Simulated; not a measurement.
# O3Ge2K2, PBE: a self-consistent calculation at fixed positions

Program: an electronic-structure code (development build), plane waves with its own PAW datasets. The cell is a known structure type with other elements put in, then strained and with its atoms displaced. It was generated, and needn't be a real material.

## Input

Lengths are in Å, energies in eV and positions fractional. Keys for the starting density, mixing and convergence are left out.

```yaml
crystal:
  lattice:
    - [2.670469, 1.675874, 4.432343]
    - [-2.899714, 1.84464, 4.515156]
    - [0.031533, -3.315979, 4.399556]
  atoms:
    - { symbol: O, position: [0.015685, 0.998131, 0.499677] }
    - { symbol: O, position: [0.512081, 0.988451, 0.991318] }
    - { symbol: O, position: [0.000322, 0.551177, 0.964859] }
    - { symbol: Ge, position: [0.239086, 0.242226, 0.214077] }
    - { symbol: Ge, position: [0.718605, 0.767981, 0.789229] }
    - { symbol: K, position: [0.009598, 0.989176, 0.994106] }
    - { symbol: K, position: [0.526811, 0.473025, 0.523978] }
kpoints:
  mp_grid: { grid: [4, 4, 4], shift: [0.5, 0.5, 0.5] }
magnetization:
  spin_polarized: false
scf:
  occupations: { method: fermi_dirac }
  lower_state_search: "off"
hamiltonian:
  pseudopotentials: { kind: paw }
  xc: pbe
basis:
  ecutwfc: 420
```

## Result

- Free energy: -13369.3376 eV per cell, -1909.9054 eV per atom (its zero depends on the PAW datasets)
- Energy extrapolated to zero smearing: -13369.3375 eV per cell
- Valence electrons: 64
- k-points at the start of the run: 32
- Spin: not polarised

Electrons near each atom are the smooth valence density's integral over a sphere (radii in Å: O 0.95, Ge 1.40, K 1.40). The spheres may overlap, only waves up to 11 Å⁻¹ are summed, and the values aren't ionic charges.

| Atom | Electrons |
|---|---|
| O 1 | 5.62 |
| O 2 | 5.90 |
| O 3 | 5.73 |
| Ge 4 | 13.31 |
| Ge 5 | 14.14 |
| K 6 | 7.94 |
| K 7 | 7.89 |

Long-wave Fourier components of the smooth valence density, as its integral over the cell times exp(-iG·r), in electrons:

| h k l | d, Å | Re | Im |
|---|---|---|---|
| 0 1 0 | 4.744 | 7.64 | 1.49 |
| 0 0 1 | 4.693 | 10.6 | 2.72 |
| 1 0 0 | 4.468 | 4.00 | 0.37 |
| 1 1 1 | 4.446 | -21.4 | 1.55 |
| 1 1 0 | 4.092 | -14.2 | -0.94 |
| 1 0 1 | 3.927 | -14.5 | -3.01 |
| 0 1 1 | 3.894 | -13.6 | 2.71 |
| 0 1 -1 | 2.965 | 24.8 | 3.67 |
| 1 2 1 | 2.826 | 22.3 | -0.34 |
| 1 0 -1 | 2.816 | 22.7 | 2.04 |
| 1 -1 0 | 2.781 | 23.0 | -0.31 |
| 1 1 2 | 2.750 | 20.9 | -0.98 |
| 2 1 1 | 2.717 | 22.1 | 3.54 |
| 1 2 0 | 2.514 | 1.87 | -3.51 |

This state isn't known to be the ground state.
